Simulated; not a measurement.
# RbIO3, r2SCAN: a self-consistent calculation at fixed positions

Program: an electronic-structure code (development build), plane waves with its own PAW datasets. The cell matches entry 5910051 of the Crystallography Open Database, at 1.019 times its volume per atom.

## Input

Lengths are in Å, energies in eV and positions fractional. Keys for the starting density, mixing and convergence are left out.

```yaml
crystal:
  lattice:
    - [4.54827, 0.0, 0.0]
    - [0.0, 4.54827, 0.0]
    - [0.0, 0.0, 4.54827]
  atoms:
    - { symbol: Rb, position: [0.0, 0.0, 0.0] }
    - { symbol: I, position: [0.5, 0.5, 0.5] }
    - { symbol: O, position: [0.5, 0.5, 0.0] }
    - { symbol: O, position: [0.0, 0.5, 0.5] }
    - { symbol: O, position: [0.5, 0.0, 0.5] }
kpoints:
  mp_grid: { grid: [4, 4, 4], shift: [0.0, 0.0, 0.0] }
magnetization:
  spin_polarized: false
scf:
  occupations: { method: fermi_dirac }
  lower_state_search: "off"
hamiltonian:
  pseudopotentials: { kind: paw }
  xc: r2scan
basis:
  ecutwfc: 500
```

## Result

- Free energy: -12506.1470 eV per cell, -2501.2294 eV per atom (its zero depends on the PAW datasets)
- Energy extrapolated to zero smearing: -12506.1298 eV per cell
- Valence electrons: 44
- k-points at the start of the run: 10
- Spin: not polarised

Electrons near each atom are the smooth valence density's integral over a sphere (radii in Å: Rb 1.40, I 1.40, O 0.95). The spheres may overlap, only waves up to 11 Å⁻¹ are summed, and the values aren't ionic charges.

| Atom | Electrons |
|---|---|
| Rb 1 | 7.45 |
| I 2 | 14.65 |
| O 3 | 5.49 |
| O 4 | 5.49 |
| O 5 | 5.49 |

Long-wave Fourier components of the smooth valence density, as the integral over the cell of the density times exp(-iG·r), in electrons:

| h k l | d, Å | Re | Im |
|---|---|---|---|
| 0 0 1 | 4.548 | -11.9 | 0.00 |
| 0 1 0 | 4.548 | -11.9 | 0.00 |
| 1 0 0 | 4.548 | -11.9 | 0.00 |
| 0 1 1 | 3.216 | 10.2 | 0.00 |
| 0 1 -1 | 3.216 | 10.2 | 0.00 |
| 1 0 1 | 3.216 | 10.2 | 0.00 |
| 1 0 -1 | 3.216 | 10.2 | 0.00 |
| 1 1 0 | 3.216 | 10.2 | 0.00 |
| 1 -1 0 | 3.216 | 10.2 | 0.00 |
| 1 1 1 | 2.626 | 6.73 | 0.00 |
| 1 1 -1 | 2.626 | 6.73 | 0.00 |
| 1 -1 1 | 2.626 | 6.73 | 0.00 |
| 1 -1 -1 | 2.626 | 6.73 | 0.00 |
| 0 0 2 | 2.274 | 20.6 | 0.00 |

This state isn't known to be the ground state.
